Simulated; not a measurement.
# Y2Bi3Sn2, a composed functional: a self-consistent calculation at fixed positions

Program: an electronic-structure code (development build), plane waves with its own PAW datasets. The cell is a known structure type with other elements put in, then strained and with its atoms displaced. It was generated, and needn't be a real material.

## Input

Lengths are in Å, energies in eV and positions fractional. Keys for the starting density, mixing and convergence are left out.

```yaml
crystal:
  lattice:
    - [0.014017, 4.772071, 0.035635]
    - [6.023135, -2.368286, -0.021805]
    - [1.543126, -0.052761, -7.616399]
  atoms:
    - { symbol: "Y", position: [0.641143, 0.2549, 0.698784] }
    - { symbol: "Y", position: [0.413902, 0.75319, 0.336243] }
    - { symbol: Bi, position: [0.315409, 0.616049, 0.871068] }
    - { symbol: Bi, position: [0.673211, 0.384911, 0.123348] }
    - { symbol: Bi, position: [0.988596, 0.975251, 0.011451] }
    - { symbol: Sn, position: [0.101105, 0.176999, 0.355753] }
    - { symbol: Sn, position: [0.943087, 0.8259, 0.619161] }
kpoints:
  mp_grid: { grid: [4, 3, 3], shift: [0.5, 0.5, 0.5] }
magnetization:
  spin_polarized: false
scf:
  occupations: { method: fermi_dirac }
  lower_state_search: "off"
hamiltonian:
  pseudopotentials: { kind: paw }
  xc: { exchange: r2scan, correlation: pbesol }
basis:
  ecutwfc: 500
```

## Result

- Free energy: -57107.2361 eV per cell, -8158.1766 eV per atom (its zero depends on the PAW datasets)
- Energy extrapolated to zero smearing: -57107.1573 eV per cell
- Valence electrons: 95
- k-points at the start of the run: 18
- Spin: not polarised

Electrons near each atom are the smooth valence density's integral over a sphere (radii in Å: Y 1.40, Bi 1.40, Sn 1.40). The spheres may overlap, only waves up to 11 Å⁻¹ are summed, and the values aren't ionic charges.

| Atom | Electrons |
|---|---|
| Y 1 | 8.64 |
| Y 2 | 8.67 |
| Bi 3 | 12.84 |
| Bi 4 | 12.85 |
| Bi 5 | 12.84 |
| Sn 6 | 12.33 |
| Sn 7 | 12.35 |

Long-wave Fourier components of the smooth valence density, as its integral over the cell times exp(-iG·r), in electrons:

| h k l | d, Å | Re | Im |
|---|---|---|---|
| 0 0 1 | 7.615 | 7.15 | -1.10 |
| 0 1 0 | 5.909 | 4.35 | 1.91 |
| 0 1 1 | 5.197 | -19.1 | -2.93 |
| 1 0 0 | 4.438 | 9.13 | -0.22 |
| 1 -1 0 | 4.411 | 12.8 | -1.97 |
| 0 1 -1 | 4.274 | 3.78 | 0.66 |
| 1 -1 -1 | 3.972 | -4.72 | 4.35 |
| 1 0 1 | 3.940 | -5.47 | 2.57 |
| 0 0 2 | 3.807 | -0.33 | 0.21 |
| 1 0 -1 | 3.737 | -1.82 | 1.35 |
| 1 -1 1 | 3.679 | 1.70 | -5.40 |
| 0 1 2 | 3.538 | 4.06 | 4.32 |
| 1 1 0 | 3.051 | 28.9 | 0.98 |
| 1 -2 0 | 3.025 | 26.7 | -2.00 |

This state isn't known to be the ground state.
